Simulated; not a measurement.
# O3CoNdCdMgF3, PBE: a self-consistent calculation at fixed positions

Program: an electronic-structure code (development build), plane waves with its own PAW datasets. The cell is a stack of two films. It was generated, and needn't be a real material.

## Input

Lengths are in Å, energies in eV and positions fractional. Keys for the starting density, mixing and convergence are left out.

```yaml
crystal:
  lattice:
    - [3.848193, 0.016486, -0.03147]
    - [-0.016486, -3.877119, -0.104595]
    - [-0.07057, 0.234554, 8.450203]
  atoms:
    - { symbol: O, position: [0.898646, 0.976045, 0.33251] }
    - { symbol: O, position: [0.409222, 0.974833, 0.113124] }
    - { symbol: O, position: [0.409284, 0.480787, 0.333261] }
    - { symbol: Co, position: [0.407035, 0.965229, 0.333564], spin: 3.0 }
    - { symbol: Nd, position: [0.904273, 0.47399, 0.113381], spin: 3.0 }
    - { symbol: Cd, position: [0.790188, 0.264755, 0.622613] }
    - { symbol: Mg, position: [0.285478, 0.773494, 0.840328] }
    - { symbol: F, position: [0.799585, 0.762988, 0.848006] }
    - { symbol: F, position: [0.294375, 0.776332, 0.625918] }
    - { symbol: F, position: [0.297336, 0.299224, 0.84391] }
kpoints:
  mp_grid: { grid: [5, 5, 2], shift: [0.0, 0.0, 0.0] }
magnetization:
  spin_polarized: true
scf:
  occupations: { method: fermi_dirac, width: 0.0922 }
hamiltonian:
  pseudopotentials: { kind: paw }
  xc: pbe
basis:
  ecutwfc: 420
```

## Result

- Free energy: -26767.5861 eV per cell, -2676.7586 eV per atom (its zero depends on the PAW datasets)
- Energy extrapolated to zero smearing: -26767.4975 eV per cell
- Valence electrons: 100
- k-points at the start of the run: 26
- Spin: collinear
- Total spin moment of the cell: about 0.7 μB

Electrons near each atom are the smooth valence density's integral over a sphere (radii in Å: O 0.95, Co 1.39, Nd 1.40, Cd 1.40, Mg 1.40, F 0.96). The spheres may overlap, only waves up to 11 Å⁻¹ are summed, and the values aren't ionic charges. The spin moments are the program's own, from other spheres that don't overlap.

| Atom | Electrons | Spin moment, μB |
|---|---|---|
| O 1 | 5.61 | -0.16 |
| O 2 | 5.63 | -0.13 |
| O 3 | 5.61 | -0.18 |
| Co 4 | 17.41 | -1.91 |
| Nd 5 | 11.43 | 3.16 |
| Cd 6 | 18.45 | 0.01 |
| Mg 7 | 10.53 | 0.00 |
| F 8 | 6.78 | 0.00 |
| F 9 | 6.72 | -0.01 |
| F 10 | 6.77 | 0.00 |

Long-wave Fourier components of the smooth valence density, as its integral over the cell times exp(-iG·r), in electrons:

| h k l | d, Å | Re | Im |
|---|---|---|---|
| 0 0 1 | 8.440 | -5.71 | 0.93 |
| 0 0 2 | 4.220 | -17.7 | 3.78 |
| 0 1 0 | 3.873 | 9.46 | 1.26 |
| 1 0 0 | 3.848 | -8.49 | -3.92 |
| 0 1 -1 | 3.595 | -10.5 | 18.7 |
| 1 0 -1 | 3.523 | 9.57 | -13.5 |
| 1 0 1 | 3.479 | 0.52 | 3.03 |
| 0 1 1 | 3.449 | -6.38 | -0.98 |
| 0 1 -2 | 2.934 | 11.0 | -17.0 |
| 1 0 -2 | 2.867 | -14.2 | 20.3 |
| 1 0 2 | 2.820 | 26.0 | -6.36 |
| 0 0 3 | 2.813 | 10.4 | 7.69 |
| 0 1 2 | 2.778 | -22.6 | 7.25 |
| 1 -1 0 | 2.742 | -26.9 | -2.64 |

This state isn't known to be the ground state. An open f shell has many self-consistent states, and a run often ends in a higher one.
